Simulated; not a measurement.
# Ta6Al2H4, PBE: a self-consistent calculation at fixed positions

Program: an electronic-structure code (development build), plane waves with its own PAW datasets. The cell is a known structure type with other elements put in, at an estimated volume. It was generated, and needn't be a real material.

## Input

Lengths are in Å, energies in eV and positions fractional. Keys for the starting density, mixing and convergence are left out.

```yaml
crystal:
  lattice:
    - [1.555524, 2.694246, 0.0]
    - [-1.555524, 2.694246, 0.0]
    - [0.0, 0.0, 19.265971]
  atoms:
    - { symbol: Ta, position: [0.3333, 0.3334, 0.13418] }
    - { symbol: Ta, position: [0.6666, 0.6667, 0.63418] }
    - { symbol: Ta, position: [0.3333, 0.3334, 0.36582] }
    - { symbol: Ta, position: [0.6667, 0.6667, 0.86582] }
    - { symbol: Ta, position: [0.0, 0.0, 0.5] }
    - { symbol: Ta, position: [0.0, 0.0, 0.0] }
    - { symbol: Al, position: [0.0, 0.0, 0.75] }
    - { symbol: Al, position: [0.0, 0.0, 0.25] }
    - { symbol: H, position: [0.6667, 0.6666, 0.0683] }
    - { symbol: H, position: [0.3334, 0.3333, 0.5683] }
    - { symbol: H, position: [0.6667, 0.6666, 0.4317] }
    - { symbol: H, position: [0.3333, 0.3333, 0.9317] }
kpoints:
  mp_grid: { grid: [7, 7, 1], shift: [0.0, 0.0, 0.5] }
magnetization:
  spin_polarized: false
scf:
  occupations: { method: cold, width: 0.0463 }
  lower_state_search: "off"
hamiltonian:
  pseudopotentials: { kind: paw }
  xc: pbe
basis:
  ecutwfc: 420
```

## Result

- Free energy: -60732.4125 eV per cell, -5061.0344 eV per atom (its zero depends on the PAW datasets)
- Energy extrapolated to zero smearing: -60732.4116 eV per cell
- Valence electrons: 88
- k-points at the start of the run: 16
- Spin: not polarised

Electrons near each atom are the smooth valence density's integral over a sphere (radii in Å: Ta 1.40, Al 1.40, H 0.66). The spheres may overlap, only waves up to 11 Å⁻¹ are summed, and the values aren't ionic charges.

| Atom | Electrons |
|---|---|
| Ta 1 | 11.11 |
| Ta 2 | 11.11 |
| Ta 3 | 11.11 |
| Ta 4 | 11.11 |
| Ta 5 | 11.13 |
| Ta 6 | 11.13 |
| Al 7 | 2.18 |
| Al 8 | 2.18 |
| H 9 | 0.66 |
| H 10 | 0.66 |
| H 11 | 0.66 |
| H 12 | 0.66 |

Long-wave Fourier components of the smooth valence density, as its integral over the cell times exp(-iG·r), in electrons:

| h k l | d, Å | Re | Im |
|---|---|---|---|
| 0 0 2 | 9.633 | 15.8 | 0.00 |
| 0 0 4 | 4.816 | -15.7 | 0.00 |
| 0 0 6 | 3.211 | 20.3 | 0.00 |
| 0 1 0 | 2.694 | -0.47 | 0.00 |
| 1 1 0 | 2.694 | -0.47 | 0.00 |
| 1 0 0 | 2.694 | -0.47 | 0.00 |
| 0 1 1 | 2.668 | -13.6 | 0.00 |
| 0 1 -1 | 2.668 | 13.6 | 0.00 |
| 1 1 1 | 2.668 | 13.6 | 0.00 |
| 1 1 -1 | 2.668 | -13.6 | 0.00 |
| 1 0 1 | 2.668 | -13.6 | 0.00 |
| 1 0 -1 | 2.668 | 13.6 | 0.00 |
| 0 1 2 | 2.595 | 10.8 | 0.00 |
| 0 1 -2 | 2.595 | 10.8 | 0.00 |

This state isn't known to be the ground state.
